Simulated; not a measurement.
# O8La4AuLi, r2SCAN: a self-consistent calculation at fixed positions

Program: an electronic-structure code (development build), plane waves with its own PAW datasets. The cell is a slab in vacuum. It was generated, and needn't be a real material.

## Input

Lengths are in Å, energies in eV and positions fractional. Keys for the starting density, mixing and convergence are left out.

```yaml
crystal:
  lattice:
    - [5.944489, 0.0, 0.0]
    - [-2.884566, 5.996808, 0.0]
    - [0.0, 0.0, 21.30292923]
  atoms:
    - { symbol: O, position: [0.747035, 0.000149, 0.4643707] }
    - { symbol: O, position: [0.233735, 0.001897, 0.60099384] }
    - { symbol: O, position: [0.240082, 0.997829, 0.46443611] }
    - { symbol: O, position: [0.749198, 0.008811, 0.59848239] }
    - { symbol: La, position: [0.141228, 0.306835, 0.53203464] }
    - { symbol: La, position: [0.843994, 0.706882, 0.53403] }
    - { symbol: La, position: [0.352624, 0.706145, 0.39900616] }
    - { symbol: La, position: [0.648943, 0.295587, 0.39949709] }
    - { symbol: Au, position: [0.994379, 0.998376, 0.40156433] }
    - { symbol: O, position: [0.999974, 0.506148, 0.46682536] }
    - { symbol: O, position: [0.491669, 0.510949, 0.59923712] }
    - { symbol: O, position: [0.980641, 0.507065, 0.59563383] }
    - { symbol: O, position: [0.498574, 0.506548, 0.4644167] }
    - { symbol: Li, position: [0.491469, 0.002979, 0.53181972] }
kpoints:
  mp_grid: { grid: [4, 3, 1], shift: [0.5, 0.5, 0.0] }
magnetization:
  spin_polarized: false
scf:
  occupations: { method: gaussian, width: 0.2291 }
  lower_state_search: "off"
hamiltonian:
  pseudopotentials: { kind: paw }
  xc: r2scan
efield:
  axis: 3
  dipole_correction: true
basis:
  ecutwfc: 500
```

## Result

- Free energy: -42976.6230 eV per cell, -3069.7588 eV per atom (its zero depends on the PAW datasets)
- Energy extrapolated to zero smearing: -42976.4285 eV per cell
- Valence electrons: 114
- k-points at the start of the run: 6
- Spin: not polarised

Electrons near each atom are the smooth valence density's integral over a sphere (radii in Å: O 0.95, La 1.40, Au 1.40, Li 1.40). The spheres may overlap, only waves up to 11 Å⁻¹ are summed, and the values aren't ionic charges.

| Atom | Electrons |
|---|---|
| O 1 | 5.67 |
| O 2 | 5.29 |
| O 3 | 5.67 |
| O 4 | 5.31 |
| La 5 | 8.25 |
| La 6 | 8.29 |
| La 7 | 8.17 |
| La 8 | 8.14 |
| Au 9 | 18.11 |
| O 10 | 5.72 |
| O 11 | 5.40 |
| O 12 | 5.45 |
| O 13 | 5.71 |
| Li 14 | 3.05 |

Long-wave Fourier components of the smooth valence density, as the integral over the cell of the density times exp(-iG·r), in electrons:

| h k l | d, Å | Re | Im |
|---|---|---|---|
| 0 0 1 | 21.303 | -99.1 | -9.61 |
| 0 0 2 | 10.652 | 61.5 | 14.6 |
| 0 0 3 | 7.101 | -17.5 | -13.7 |
| 0 1 0 | 5.997 | 9.99 | 1.18 |
| 0 1 1 | 5.772 | -7.53 | -8.87 |
| 0 1 -1 | 5.772 | -7.47 | 6.80 |
| 1 0 0 | 5.357 | 14.8 | 1.30 |
| 0 0 4 | 5.326 | -16.3 | 9.66 |
| 1 -1 0 | 5.295 | 14.1 | 0.87 |
| 0 1 2 | 5.226 | 1.34 | 13.2 |
| 0 1 -2 | 5.226 | 1.23 | -11.9 |
| 1 0 1 | 5.195 | -13.0 | -3.93 |
| 1 0 -1 | 5.195 | -13.1 | 1.65 |
| 1 -1 1 | 5.139 | -11.9 | -3.67 |

This state isn't known to be the ground state.
